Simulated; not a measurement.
# AgCrSe2Te2SbBi, r2SCAN: a self-consistent calculation at fixed positions

Program: an electronic-structure code (development build), plane waves with its own PAW datasets. The cell is a stack of two films. It was generated, and needn't be a real material.

## Input

Lengths are in Å, energies in eV and positions fractional. Keys for the starting density, mixing and convergence are left out.

```yaml
crystal:
  lattice:
    - [3.998928, -0.012785, -0.005894]
    - [-2.023158, 7.501218, -0.029604]
    - [-0.010358, -0.03086, 7.072748]
  atoms:
    - { symbol: Ag, position: [0.010288, 0.955652, 0.255332] }
    - { symbol: Cr, position: [0.818829, 0.520497, 0.196455] }
    - { symbol: Se, position: [0.20837, 0.291653, 0.294146] }
    - { symbol: Se, position: [0.386877, 0.685866, 0.08665] }
    - { symbol: Te, position: [0.299665, 0.234466, 0.756344] }
    - { symbol: Te, position: [0.564526, 0.795124, 0.439077] }
    - { symbol: Sb, position: [0.643799, 0.968604, 0.926867] }
    - { symbol: Bi, position: [0.909558, 0.532026, 0.597586] }
kpoints:
  mp_grid: { grid: [5, 3, 3], shift: [0.5, 0.0, 0.0] }
magnetization:
  spin_polarized: false
scf:
  occupations: { method: gaussian, width: 0.0191 }
  lower_state_search: "off"
hamiltonian:
  pseudopotentials: { kind: paw }
  xc: r2scan
basis:
  ecutwfc: 500
```

## Result

- Free energy: -54838.0670 eV per cell, -6854.7584 eV per atom (its zero depends on the PAW datasets)
- Energy extrapolated to zero smearing: -54838.0663 eV per cell
- Valence electrons: 127
- k-points at the start of the run: 23
- Spin: not polarised

Electrons near each atom are the smooth valence density's integral over a sphere (radii in Å: Ag 1.40, Cr 1.40, Se 1.40, Te 1.40, Sb 1.40, Bi 1.40). The spheres may overlap, only waves up to 11 Å⁻¹ are summed, and the values aren't ionic charges.

| Atom | Electrons |
|---|---|
| Ag 1 | 18.37 |
| Cr 2 | 13.12 |
| Se 3 | 14.95 |
| Se 4 | 15.28 |
| Te 5 | 14.02 |
| Te 6 | 14.32 |
| Sb 7 | 13.08 |
| Bi 8 | 12.75 |

Long-wave Fourier components of the smooth valence density, as its integral over the cell times exp(-iG·r), in electrons:

| h k l | d, Å | Re | Im |
|---|---|---|---|
| 0 1 0 | 7.495 | 0.13 | 10.5 |
| 0 0 1 | 7.072 | 0.81 | -29.0 |
| 0 1 -1 | 5.166 | -6.22 | 2.57 |
| 0 1 1 | 5.122 | 23.4 | 3.44 |
| 1 -1 0 | 3.870 | 17.6 | 12.2 |
| 1 0 0 | 3.858 | 0.89 | -4.09 |
| 0 2 0 | 3.747 | 1.55 | 6.19 |
| 0 0 2 | 3.536 | -20.5 | -2.18 |
| 1 -1 -1 | 3.396 | -12.1 | 22.7 |
| 1 -1 1 | 3.394 | -1.28 | -6.38 |
| 1 0 -1 | 3.394 | -8.51 | 12.3 |
| 1 0 1 | 3.379 | -12.0 | -15.6 |
| 0 2 -1 | 3.323 | -2.70 | -3.84 |
| 0 2 1 | 3.299 | 17.8 | -13.8 |

This state isn't known to be the ground state.
